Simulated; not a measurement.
# Cl2Tl2, a composed functional: a self-consistent calculation at fixed positions

Program: an electronic-structure code (development build), plane waves with its own PAW datasets. The cell is a crystal's, with a point defect. It was generated, and needn't be a real material.

## Input

Lengths are in Å, energies in eV and positions fractional. Keys for the starting density, mixing and convergence are left out.

```yaml
crystal:
  lattice:
    - [4.065937, -0.017086, -3.997565]
    - [-0.032484, 3.964649, -0.015398]
    - [4.054219, -0.047882, 3.985847]
  atoms:
    - { symbol: Cl, position: [0.017197, 0.992134, 0.991478] }
    - { symbol: Tl, position: [0.541326, 0.998019, 0.508171] }
    - { symbol: Tl, position: [0.01778, 0.500559, 0.476916] }
    - { symbol: Cl, position: [0.492326, 0.527084, 0.001567] }
kpoints:
  mp_grid: { grid: [2, 3, 2], shift: [0, 0, 0] }
magnetization:
  spin_polarized: false
scf:
  occupations: { method: fermi_dirac, width: 0.0778 }
hamiltonian:
  pseudopotentials: { kind: paw }
  xc: { preset: r2scan0, exx: 0.237 }
basis:
  ecutwfc: 500
```

## Result

The hybrid ran on the mesh above. Its free energy and density were then corrected to a 3×5×3 mesh, by adding the change that an r2SCAN run showed between the two meshes.

- Free energy: -25080.9734 eV per cell, -6270.2433 eV per atom (its zero depends on the PAW datasets)
- Valence electrons: 40
- k-points at the start of the run: 8
- Spin: not polarised

Electrons near each atom are the smooth valence density's integral over a sphere (radii in Å: Cl 1.28, Tl 1.40). The spheres may overlap, only waves up to 11 Å⁻¹ are summed, and the values aren't ionic charges.

| Atom | Electrons |
|---|---|
| Cl 1 | 6.14 |
| Tl 2 | 11.07 |
| Tl 3 | 11.07 |
| Cl 4 | 6.13 |

Long-wave Fourier components of the smooth valence density, as its integral over the cell times exp(-iG·r), in electrons:

| h k l | d, Å | Re | Im |
|---|---|---|---|
| 1 0 0 | 5.701 | 0.27 | 0.63 |
| 0 0 1 | 5.684 | -8.58 | -0.70 |
| 1 0 1 | 4.060 | -0.42 | -3.44 |
| 1 0 -1 | 3.992 | 0.03 | -0.70 |
| 0 1 0 | 3.964 | 0.06 | 1.18 |
| 0 1 -1 | 3.278 | -0.01 | -0.96 |
| 1 -1 0 | 3.264 | -6.93 | 3.07 |
| 1 1 0 | 3.246 | -6.85 | 2.00 |
| 0 1 1 | 3.226 | -0.02 | 2.40 |
| 1 -1 1 | 2.860 | 19.3 | -1.53 |
| 2 0 0 | 2.850 | 18.5 | -5.11 |
| 0 0 2 | 2.842 | 19.2 | 1.47 |
| 1 1 -1 | 2.824 | 19.0 | -3.65 |
| 1 1 1 | 2.813 | 18.9 | -2.16 |

This state isn't known to be the ground state.
